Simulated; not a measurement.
# DyFe, PBE: a self-consistent calculation at fixed positions

Program: an electronic-structure code (development build), plane waves with its own PAW datasets. The cell is a known structure type with other elements put in, then strained and with its atoms displaced. It was generated, and needn't be a real material.

## Input

Lengths are in Å, energies in eV and positions fractional. Keys for the starting density, mixing and convergence are left out.

```yaml
crystal:
  lattice:
    - [3.387683, -0.024739, 0.012234]
    - [-0.024739, 3.347105, 0.062844]
    - [0.012234, 0.062844, 3.363798]
  atoms:
    - { symbol: Dy, position: [0.51698, 0.380395, 0.47129] }
    - { symbol: Fe, position: [0.987896, 0.929392, 0.05454] }
kpoints:
  mp_grid: { grid: [5, 5, 5], shift: [0.0, 0.5, 0.5] }
magnetization:
  spin_polarized: false
scf:
  occupations: { method: methfessel_paxton, width: 0.117 }
  lower_state_search: "off"
hamiltonian:
  pseudopotentials: { kind: paw }
  xc: pbe
basis:
  ecutwfc: 420
```

## Result

- Free energy: -15081.0932 eV per cell, -7540.5466 eV per atom (its zero depends on the PAW datasets)
- Energy extrapolated to zero smearing: -15081.0908 eV per cell
- Valence electrons: 36
- k-points at the start of the run: 63
- Spin: not polarised

Electrons near each atom are the smooth valence density's integral over a sphere (radii in Å: Dy 1.40, Fe 1.40). The spheres may overlap, only waves up to 11 Å⁻¹ are summed, and the values aren't ionic charges.

| Atom | Electrons |
|---|---|
| Dy 1 | 18.11 |
| Fe 2 | 15.55 |

Long-wave Fourier components of the smooth valence density, as its integral over the cell times exp(-iG·r), in electrons:

| h k l | d, Å | Re | Im |
|---|---|---|---|
| 1 0 0 | 3.387 | -1.45 | 2.41 |
| 0 0 1 | 3.362 | -1.97 | -6.59 |
| 0 1 0 | 3.345 | 1.04 | -4.10 |
| 0 1 1 | 2.417 | 16.1 | 9.46 |
| 1 -1 0 | 2.398 | 16.0 | -11.5 |
| 1 0 1 | 2.395 | 19.9 | -1.82 |
| 1 0 -1 | 2.377 | 18.9 | 1.03 |
| 1 1 0 | 2.363 | 16.7 | 11.0 |
| 0 1 -1 | 2.328 | 15.4 | 12.3 |
| 1 -1 -1 | 1.972 | 3.93 | 7.13 |
| 1 1 1 | 1.963 | 2.35 | -4.77 |
| 1 -1 1 | 1.933 | -0.32 | -0.09 |
| 1 1 -1 | 1.905 | -2.08 | 2.41 |
| 2 0 0 | 1.694 | 13.5 | -0.38 |

This state isn't known to be the ground state.
